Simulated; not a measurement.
# CdSe, r2SCAN: a self-consistent calculation at fixed positions

Program: an electronic-structure code (development build), plane waves with its own PAW datasets. The cell is a known structure type with other elements put in, then strained and with its atoms displaced. It was generated, and needn't be a real material.

## Input

Lengths are in Å, energies in eV and positions fractional. Keys for the starting density, mixing and convergence are left out.

```yaml
crystal:
  lattice:
    - [-0.054747, 2.975502, 3.024158]
    - [3.131286, -0.075831, 3.045242]
    - [3.080688, 2.945987, -0.025233]
  atoms:
    - { symbol: Cd, position: [0.985023, 0.008879, 0.988236] }
    - { symbol: Se, position: [0.253118, 0.23866, 0.242688] }
kpoints:
  mp_grid: { grid: [5, 5, 5], shift: [0.5, 0.0, 0.0] }
magnetization:
  spin_polarized: false
scf:
  occupations: { method: fermi_dirac }
  lower_state_search: "off"
hamiltonian:
  pseudopotentials: { kind: paw }
  xc: r2scan
basis:
  ecutwfc: 500
```

## Result

- Free energy: -13747.8031 eV per cell, -6873.9015 eV per atom (its zero depends on the PAW datasets)
- Energy extrapolated to zero smearing: -13747.8031 eV per cell
- Valence electrons: 36
- k-points at the start of the run: 63
- Spin: not polarised

Electrons near each atom are the smooth valence density's integral over a sphere (radii in Å: Cd 1.40, Se 1.40). The spheres may overlap, only waves up to 11 Å⁻¹ are summed, and the values aren't ionic charges.

| Atom | Electrons |
|---|---|
| Cd 1 | 18.72 |
| Se 2 | 15.12 |

Long-wave Fourier components of the smooth valence density, as its integral over the cell times exp(-iG·r), in electrons:

| h k l | d, Å | Re | Im |
|---|---|---|---|
| 0 1 0 | 3.588 | 15.7 | -12.9 |
| 1 0 0 | 3.554 | 14.5 | -10.7 |
| 0 0 1 | 3.510 | 15.2 | -10.9 |
| 1 1 1 | 3.471 | 13.4 | 13.5 |
| 0 1 1 | 3.132 | 2.68 | -1.07 |
| 1 1 0 | 3.047 | 2.59 | -0.06 |
| 1 0 1 | 2.997 | 2.38 | 1.97 |
| 1 -1 0 | 2.204 | 18.7 | 0.79 |
| 1 0 -1 | 2.186 | 18.7 | -0.34 |
| 1 2 1 | 2.182 | 18.6 | 1.99 |
| 0 1 -1 | 2.153 | 18.4 | -1.11 |
| 1 1 2 | 2.129 | 18.0 | 3.03 |
| 2 1 1 | 2.120 | 17.9 | 2.69 |
| 0 2 1 | 1.896 | 7.28 | 6.84 |

This state isn't known to be the ground state.
